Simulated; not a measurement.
# Tb2Cr2O8, PBE: a self-consistent calculation at fixed positions

Program: an electronic-structure code (development build), plane waves with its own PAW datasets. The cell is strained, with displaced atoms. It was generated, and needn't be a real material.

## Input

Lengths are in Å, energies in eV and positions fractional. Keys for the starting density, mixing and convergence are left out.

```yaml
crystal:
  lattice:
    - [-3.735953, 3.764622, 3.280233]
    - [3.53625, -3.666228, 2.940647]
    - [3.740778, 3.671053, -3.168144]
  atoms:
    - { symbol: Tb, position: [0.990177, 0.978329, 0.987865] }
    - { symbol: Tb, position: [0.73168, 0.23595, 0.484079] }
    - { symbol: Cr, position: [0.494044, 0.494865, 0.999159] }
    - { symbol: Cr, position: [0.2452, 0.742618, 0.498566] }
    - { symbol: O, position: [0.520136, 0.338057, 0.189875] }
    - { symbol: O, position: [0.080042, 0.403556, 0.311387] }
    - { symbol: O, position: [0.159902, 0.331791, 0.822463] }
    - { symbol: O, position: [0.090035, 0.779142, 0.692834] }
    - { symbol: O, position: [0.224627, 0.91063, 0.306418] }
    - { symbol: O, position: [0.67904, 0.487854, 0.826196] }
    - { symbol: O, position: [0.616572, 0.921373, 0.696041] }
    - { symbol: O, position: [0.67469, 0.858604, 0.190041] }
kpoints:
  mp_grid: { grid: [4, 4, 4], shift: [0.0, 0.5, 0.5] }
magnetization:
  spin_polarized: false
scf:
  occupations: { method: fermi_dirac }
  lower_state_search: "off"
hamiltonian:
  pseudopotentials: { kind: paw }
  xc: pbe
basis:
  ecutwfc: 420
```

## Result

- Free energy: -31182.2802 eV per cell, -2598.5234 eV per atom (its zero depends on the PAW datasets)
- Energy extrapolated to zero smearing: -31181.4390 eV per cell
- Valence electrons: 114
- k-points at the start of the run: 32
- Spin: not polarised

Electrons near each atom are the smooth valence density's integral over a sphere (radii in Å: Tb 1.40, Cr 1.40, O 0.95). The spheres may overlap, only waves up to 11 Å⁻¹ are summed, and the values aren't ionic charges.

| Atom | Electrons |
|---|---|
| Tb 1 | 16.89 |
| Tb 2 | 16.83 |
| Cr 3 | 16.06 |
| Cr 4 | 15.77 |
| O 5 | 5.70 |
| O 6 | 5.77 |
| O 7 | 5.70 |
| O 8 | 5.66 |
| O 9 | 5.66 |
| O 10 | 5.66 |
| O 11 | 5.61 |
| O 12 | 5.71 |

Long-wave Fourier components of the smooth valence density, as its integral over the cell times exp(-iG·r), in electrons:

| h k l | d, Å | Re | Im |
|---|---|---|---|
| 0 0 1 | 5.203 | 1.31 | -0.67 |
| 1 -1 0 | 5.189 | 0.52 | -1.69 |
| 1 0 -1 | 4.875 | 1.86 | -2.37 |
| 1 0 0 | 4.840 | 1.02 | 2.65 |
| 0 1 -1 | 4.694 | 2.14 | 1.62 |
| 0 1 0 | 4.579 | 2.62 | 0.41 |
| 1 -1 1 | 3.716 | 53.2 | 1.99 |
| 1 -1 -1 | 3.633 | 52.6 | -3.89 |
| 1 1 -1 | 3.105 | -0.63 | 0.23 |
| 2 -1 0 | 2.988 | -3.78 | 3.44 |
| 2 -1 -1 | 2.974 | -5.49 | -6.53 |
| 1 0 -2 | 2.945 | -3.15 | -5.35 |
| 0 1 -2 | 2.924 | -6.94 | 3.82 |
| 1 0 1 | 2.921 | -2.38 | 5.56 |

This state isn't known to be the ground state.
